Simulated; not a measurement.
# Gd2Mg4, PBE: a self-consistent calculation at fixed positions

Program: an electronic-structure code (development build), plane waves with its own PAW datasets. The cell is strained, with displaced atoms. It was generated, and needn't be a real material.

## Input

Lengths are in Å, energies in eV and positions fractional. Keys for the starting density, mixing and convergence are left out.

```yaml
crystal:
  lattice:
    - [-0.153403, 4.498158, 4.365322]
    - [4.385408, 0.001946, 4.209974]
    - [4.448374, 4.405775, -0.06102]
  atoms:
    - { symbol: Gd, position: [0.069445, 0.007481, 0.971733] }
    - { symbol: Gd, position: [0.262257, 0.203907, 0.326246] }
    - { symbol: Mg, position: [0.644212, 0.591003, 0.679944] }
    - { symbol: Mg, position: [0.148823, 0.643598, 0.612148] }
    - { symbol: Mg, position: [0.619398, 0.686476, 0.13535] }
    - { symbol: Mg, position: [0.637111, 0.169907, 0.59734] }
kpoints:
  mp_grid: { grid: [4, 4, 4], shift: [0.5, 0.5, 0.5] }
magnetization:
  spin_polarized: false
scf:
  occupations: { method: fermi_dirac }
  lower_state_search: "off"
hamiltonian:
  pseudopotentials: { kind: paw }
  xc: pbe
basis:
  ecutwfc: 420
```

## Result

- Free energy: -26345.8616 eV per cell, -4390.9769 eV per atom (its zero depends on the PAW datasets)
- Energy extrapolated to zero smearing: -26344.9484 eV per cell
- Valence electrons: 76
- k-points at the start of the run: 32
- Spin: not polarised

Electrons near each atom are the smooth valence density's integral over a sphere (radii in Å: Gd 1.40, Mg 1.40). The spheres may overlap, only waves up to 11 Å⁻¹ are summed, and the values aren't ionic charges.

| Atom | Electrons |
|---|---|
| Gd 1 | 15.78 |
| Gd 2 | 15.80 |
| Mg 3 | 8.88 |
| Mg 4 | 8.91 |
| Mg 5 | 8.88 |
| Mg 6 | 8.90 |

Long-wave Fourier components of the smooth valence density, as its integral over the cell times exp(-iG·r), in electrons:

| h k l | d, Å | Re | Im |
|---|---|---|---|
| 1 0 0 | 5.257 | -0.09 | -8.45 |
| 0 0 1 | 5.114 | -4.11 | 1.63 |
| 1 1 1 | 5.021 | 2.72 | 1.11 |
| 0 1 0 | 5.013 | 6.76 | -2.68 |
| 0 1 1 | 4.489 | 3.28 | 3.58 |
| 1 0 1 | 4.450 | -0.50 | 4.65 |
| 1 1 0 | 4.314 | 1.75 | -9.40 |
| 1 -1 0 | 3.191 | 19.6 | -8.82 |
| 1 0 -1 | 3.189 | 18.9 | -1.27 |
| 1 1 2 | 3.130 | 20.8 | -2.17 |
| 2 1 1 | 3.130 | 18.4 | -10.5 |
| 0 1 -1 | 3.066 | 17.9 | 12.8 |
| 1 2 1 | 3.037 | 18.8 | -7.19 |
| 1 -1 -1 | 2.753 | 14.4 | 15.3 |

This state isn't known to be the ground state.
